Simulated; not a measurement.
# LaZn, r2SCAN: a self-consistent calculation at fixed positions

Program: an electronic-structure code (development build), plane waves with its own PAW datasets. The cell is a known structure type with other elements put in, at an estimated volume. It was generated, and needn't be a real material.

## Input

Lengths are in Å, energies in eV and positions fractional. Keys for the starting density, mixing and convergence are left out.

```yaml
crystal:
  lattice:
    - [3.639005, 0.0, 0.0]
    - [0.0, 3.639005, 0.0]
    - [0.0, 0.0, 3.745701]
  atoms:
    - { symbol: La, position: [0.5, 0.5, 0.5] }
    - { symbol: Zn, position: [0.0, 0.0, 0.0] }
kpoints:
  mp_grid: { grid: [5, 5, 5], shift: [0.0, 0.0, 0.0] }
magnetization:
  spin_polarized: false
scf:
  occupations: { method: fermi_dirac, width: 0.011 }
  lower_state_search: "off"
hamiltonian:
  pseudopotentials: { kind: paw }
  xc: r2scan
basis:
  ecutwfc: 500
```

## Result

- Free energy: -9591.0129 eV per cell, -4795.5064 eV per atom (its zero depends on the PAW datasets)
- Energy extrapolated to zero smearing: -9591.0126 eV per cell
- Valence electrons: 23
- k-points at the start of the run: 18
- Spin: not polarised

Electrons near each atom are the smooth valence density's integral over a sphere (radii in Å: La 1.40, Zn 1.40). The spheres may overlap, only waves up to 11 Å⁻¹ are summed, and the values aren't ionic charges.

| Atom | Electrons |
|---|---|
| La 1 | 8.28 |
| Zn 2 | 11.24 |

Long-wave Fourier components of the smooth valence density, as its integral over the cell times exp(-iG·r), in electrons:

| h k l | d, Å | Re | Im |
|---|---|---|---|
| 0 0 1 | 3.746 | 3.98 | 0.00 |
| 0 1 0 | 3.639 | 4.07 | 0.00 |
| 1 0 0 | 3.639 | 4.07 | 0.00 |
| 0 1 1 | 2.610 | 10.7 | 0.00 |
| 0 1 -1 | 2.610 | 10.7 | 0.00 |
| 1 0 1 | 2.610 | 10.7 | 0.00 |
| 1 0 -1 | 2.610 | 10.7 | 0.00 |
| 1 1 0 | 2.573 | 10.6 | 0.00 |
| 1 -1 0 | 2.573 | 10.6 | 0.00 |
| 1 1 1 | 2.121 | 4.81 | 0.00 |
| 1 1 -1 | 2.121 | 4.81 | 0.00 |
| 1 -1 1 | 2.121 | 4.81 | 0.00 |
| 1 -1 -1 | 2.121 | 4.81 | 0.00 |
| 0 0 2 | 1.873 | 7.07 | 0.00 |

This state isn't known to be the ground state.
